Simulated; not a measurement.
# Nd4Sn2Zn10, PBE: a self-consistent calculation at fixed positions

Program: an electronic-structure code (development build), plane waves with its own PAW datasets. The cell is disordered. It was generated, and needn't be a real material.

## Input

Lengths are in Å, energies in eV and positions fractional. Keys for the starting density, mixing and convergence are left out.

```yaml
crystal:
  lattice:
    - [6.916946, 0.178654, 0.856578]
    - [-0.874395, 8.719256, 0.209008]
    - [0.065555, -0.337693, 5.879731]
  atoms:
    - { symbol: Nd, position: [0.071157, 0.607604, 0.7231] }
    - { symbol: Nd, position: [0.700275, 0.324038, 0.69071] }
    - { symbol: Nd, position: [0.150165, 0.206612, 0.400225] }
    - { symbol: Nd, position: [0.94325, 0.880818, 0.147465] }
    - { symbol: Sn, position: [0.640924, 0.126782, 0.254695] }
    - { symbol: Sn, position: [0.254816, 0.647528, 0.177699] }
    - { symbol: Zn, position: [0.267438, 0.901555, 0.534627] }
    - { symbol: Zn, position: [0.891347, 0.549589, 0.288293] }
    - { symbol: Zn, position: [0.556807, 0.757257, 0.379434] }
    - { symbol: Zn, position: [0.421809, 0.483682, 0.449829] }
    - { symbol: Zn, position: [0.56789, 0.992229, 0.701712] }
    - { symbol: Zn, position: [0.312166, 0.37988, 0.976863] }
    - { symbol: Zn, position: [0.913743, 0.926998, 0.654458] }
    - { symbol: Zn, position: [0.606038, 0.555068, 0.067775] }
    - { symbol: Zn, position: [0.236708, 0.105727, 0.856884] }
    - { symbol: Zn, position: [0.393936, 0.927207, 0.091196] }
kpoints:
  mp_grid: { grid: [3, 2, 3], shift: [0.0, 0.5, 0.5] }
magnetization:
  spin_polarized: false
scf:
  occupations: { method: fermi_dirac }
  lower_state_search: "off"
hamiltonian:
  pseudopotentials: { kind: paw }
  xc: pbe
basis:
  ecutwfc: 420
```

## Result

- Free energy: -74555.9201 eV per cell, -4659.7450 eV per atom (its zero depends on the PAW datasets)
- Energy extrapolated to zero smearing: -74554.6614 eV per cell
- Valence electrons: 204
- k-points at the start of the run: 9
- Spin: not polarised

Electrons near each atom are the smooth valence density's integral over a sphere (radii in Å: Nd 1.40, Sn 1.40, Zn 1.40). The spheres may overlap, only waves up to 11 Å⁻¹ are summed, and the values aren't ionic charges.

| Atom | Electrons |
|---|---|
| Nd 1 | 11.59 |
| Nd 2 | 11.57 |
| Nd 3 | 11.54 |
| Nd 4 | 11.63 |
| Sn 5 | 12.24 |
| Sn 6 | 12.62 |
| Zn 7 | 11.47 |
| Zn 8 | 11.26 |
| Zn 9 | 11.40 |
| Zn 10 | 11.37 |
| Zn 11 | 11.34 |
| Zn 12 | 11.33 |
| Zn 13 | 11.30 |
| Zn 14 | 11.41 |
| Zn 15 | 11.35 |
| Zn 16 | 11.45 |

Long-wave Fourier components of the smooth valence density, as its integral over the cell times exp(-iG·r), in electrons:

| h k l | d, Å | Re | Im |
|---|---|---|---|
| 0 1 0 | 8.741 | 7.85 | 14.2 |
| 1 0 0 | 6.896 | -17.3 | -18.5 |
| 0 0 1 | 5.836 | -7.62 | -16.6 |
| 1 -1 0 | 5.598 | -0.75 | -8.16 |
| 1 1 0 | 5.246 | 1.97 | 5.65 |
| 0 1 -1 | 4.911 | -22.3 | -15.9 |
| 0 1 1 | 4.798 | 9.99 | 13.2 |
| 1 0 1 | 4.772 | -2.57 | 1.45 |
| 0 2 0 | 4.370 | 29.8 | -0.59 |
| 1 -1 1 | 4.311 | 19.0 | -9.83 |
| 1 0 -1 | 4.194 | -6.11 | -17.6 |
| 1 1 1 | 4.075 | -13.6 | 2.55 |
| 1 -1 -1 | 3.814 | -5.73 | -5.33 |
| 1 -2 0 | 3.808 | -6.25 | 7.55 |

This state isn't known to be the ground state.
